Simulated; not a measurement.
# S8Nb4Na4, PBE: a self-consistent calculation at fixed positions

Program: an electronic-structure code (development build), plane waves with its own PAW datasets. The cell is strained, with displaced atoms. It was generated, and needn't be a real material.

## Input

Lengths are in Å, energies in eV and positions fractional. Keys for the starting density, mixing and convergence are left out.

```yaml
crystal:
  lattice:
    - [5.068151, 2.936993, 0.156942]
    - [-1.733604, 3.013585, 0.016952]
    - [1.969213, 3.234052, 14.033775]
  atoms:
    - { symbol: S, position: [0.073959, 0.461137, 0.139516] }
    - { symbol: S, position: [0.577239, 0.960384, 0.137697] }
    - { symbol: S, position: [0.031478, 0.687824, 0.629568] }
    - { symbol: S, position: [0.486557, 0.139979, 0.645185] }
    - { symbol: S, position: [0.520861, 0.802552, 0.355548] }
    - { symbol: S, position: [0.027267, 0.331805, 0.354727] }
    - { symbol: S, position: [0.410755, 0.069425, 0.856203] }
    - { symbol: S, position: [0.930077, 0.509358, 0.861715] }
    - { symbol: Nb, position: [0.377789, 0.368523, 0.243465] }
    - { symbol: Nb, position: [0.888066, 0.876856, 0.25485] }
    - { symbol: Nb, position: [0.136883, 0.122813, 0.738761] }
    - { symbol: Nb, position: [0.617588, 0.669583, 0.75239] }
    - { symbol: Na, position: [0.98032, 0.010911, 0.00933] }
    - { symbol: Na, position: [0.471853, 0.500355, 0.004513] }
    - { symbol: Na, position: [0.259562, 0.283265, 0.494534] }
    - { symbol: Na, position: [0.783753, 0.773062, 0.49105] }
kpoints:
  mp_grid: { grid: [3, 5, 2], shift: [0.5, 0.0, 0.5] }
magnetization:
  spin_polarized: false
scf:
  occupations: { method: fermi_dirac }
  lower_state_search: "off"
hamiltonian:
  pseudopotentials: { kind: paw }
  xc: pbe
basis:
  ecutwfc: 420
```

## Result

- Free energy: -31387.8380 eV per cell, -1961.7399 eV per atom (its zero depends on the PAW datasets)
- Energy extrapolated to zero smearing: -31387.8288 eV per cell
- Valence electrons: 136
- k-points at the start of the run: 15
- Spin: not polarised

Electrons near each atom are the smooth valence density's integral over a sphere (radii in Å: S 1.32, Nb 1.40, Na 1.40). The spheres may overlap, only waves up to 11 Å⁻¹ are summed, and the values aren't ionic charges.

| Atom | Electrons |
|---|---|
| S 1 | 5.56 |
| S 2 | 5.57 |
| S 3 | 5.49 |
| S 4 | 5.76 |
| S 5 | 5.58 |
| S 6 | 5.68 |
| S 7 | 5.58 |
| S 8 | 5.42 |
| Nb 9 | 11.57 |
| Nb 10 | 11.56 |
| Nb 11 | 11.63 |
| Nb 12 | 11.44 |
| Na 13 | 8.43 |
| Na 14 | 8.39 |
| Na 15 | 8.43 |
| Na 16 | 8.37 |

Long-wave Fourier components of the smooth valence density, as the integral over the cell of the density times exp(-iG·r), in electrons:

| h k l | d, Å | Re | Im |
|---|---|---|---|
| 0 0 1 | 13.931 | -0.40 | -1.78 |
| 0 0 2 | 6.965 | -20.1 | -1.63 |
| 1 0 1 | 5.790 | -0.39 | -1.24 |
| 1 0 0 | 5.664 | 1.06 | -3.96 |
| 1 0 2 | 5.077 | -0.46 | 0.90 |
| 1 0 -1 | 4.832 | -3.93 | 2.57 |
| 0 0 3 | 4.644 | 1.37 | -3.23 |
| 1 0 3 | 4.150 | 2.03 | 0.82 |
| 1 0 -2 | 3.929 | 5.03 | 1.11 |
| 0 0 4 | 3.483 | 34.0 | 0.58 |
| 0 1 1 | 3.454 | -1.39 | 0.47 |
| 0 1 0 | 3.446 | 1.66 | 0.28 |
| 1 0 4 | 3.378 | 2.63 | -1.61 |
| 0 1 2 | 3.267 | -3.49 | -2.89 |

This state isn't known to be the ground state.
